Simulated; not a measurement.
# KSi2PS4, PBE: a self-consistent calculation at fixed positions

Program: an electronic-structure code (development build), plane waves with its own PAW datasets. The cell is a known structure type with other elements put in, then strained and with its atoms displaced. It was generated, and needn't be a real material.

## Input

Lengths are in Å, energies in eV and positions fractional. Keys for the starting density, mixing and convergence are left out.

```yaml
crystal:
  lattice:
    - [-3.204735, 3.215505, 3.91381]
    - [3.21535, -3.185889, 3.89835]
    - [3.193548, 3.174702, -3.889713]
  atoms:
    - { symbol: K, position: [0.497867, 0.504079, 0.007794] }
    - { symbol: Si, position: [0.692215, 0.231456, 0.48517] }
    - { symbol: Si, position: [0.241016, 0.766953, 0.484824] }
    - { symbol: P, position: [0.978778, 0.003865, 0.994333] }
    - { symbol: S, position: [0.266638, 0.338739, 0.339954] }
    - { symbol: S, position: [0.688447, 0.083039, 0.053511] }
    - { symbol: S, position: [0.957751, 0.989067, 0.637505] }
    - { symbol: S, position: [0.027251, 0.70404, 0.012848] }
kpoints:
  mp_grid: { grid: [4, 4, 4], shift: [0.5, 0.5, 0.0] }
magnetization:
  spin_polarized: false
scf:
  occupations: { method: fermi_dirac }
  lower_state_search: "off"
hamiltonian:
  pseudopotentials: { kind: paw }
  xc: pbe
basis:
  ecutwfc: 420
```

## Result

- Free energy: -7171.7185 eV per cell, -896.4648 eV per atom (its zero depends on the PAW datasets)
- Energy extrapolated to zero smearing: -7171.6651 eV per cell
- Valence electrons: 46
- k-points at the start of the run: 32
- Spin: not polarised

Electrons near each atom are the smooth valence density's integral over a sphere (radii in Å: K 1.40, Si 1.40, P 1.39, S 1.32). The spheres may overlap, only waves up to 11 Å⁻¹ are summed, and the values aren't ionic charges.

| Atom | Electrons |
|---|---|
| K 1 | 7.89 |
| Si 2 | 3.08 |
| Si 3 | 3.11 |
| P 4 | 6.22 |
| S 5 | 5.71 |
| S 6 | 5.61 |
| S 7 | 5.55 |
| S 8 | 5.70 |

Long-wave Fourier components of the smooth valence density, as its integral over the cell times exp(-iG·r), in electrons:

| h k l | d, Å | Re | Im |
|---|---|---|---|
| 1 0 0 | 4.965 | 2.05 | 0.30 |
| 0 1 0 | 4.962 | 1.60 | -1.34 |
| 1 0 -1 | 4.948 | 0.66 | 0.87 |
| 0 1 -1 | 4.928 | 0.34 | -0.55 |
| 1 -1 0 | 4.533 | 7.99 | 1.29 |
| 0 0 1 | 4.517 | 8.37 | -2.69 |
| 1 1 -1 | 3.906 | 2.28 | 0.12 |
| 1 -1 -1 | 3.204 | 2.01 | -1.71 |
| 1 -1 1 | 3.195 | 4.00 | -0.13 |
| 1 1 0 | 2.965 | 8.70 | 7.97 |
| 2 0 -1 | 2.964 | 9.97 | -6.55 |
| 0 2 -1 | 2.954 | 5.56 | -7.84 |
| 1 1 -2 | 2.944 | 7.35 | 8.59 |
| 2 -1 -1 | 2.693 | -3.70 | -4.66 |

This state isn't known to be the ground state.
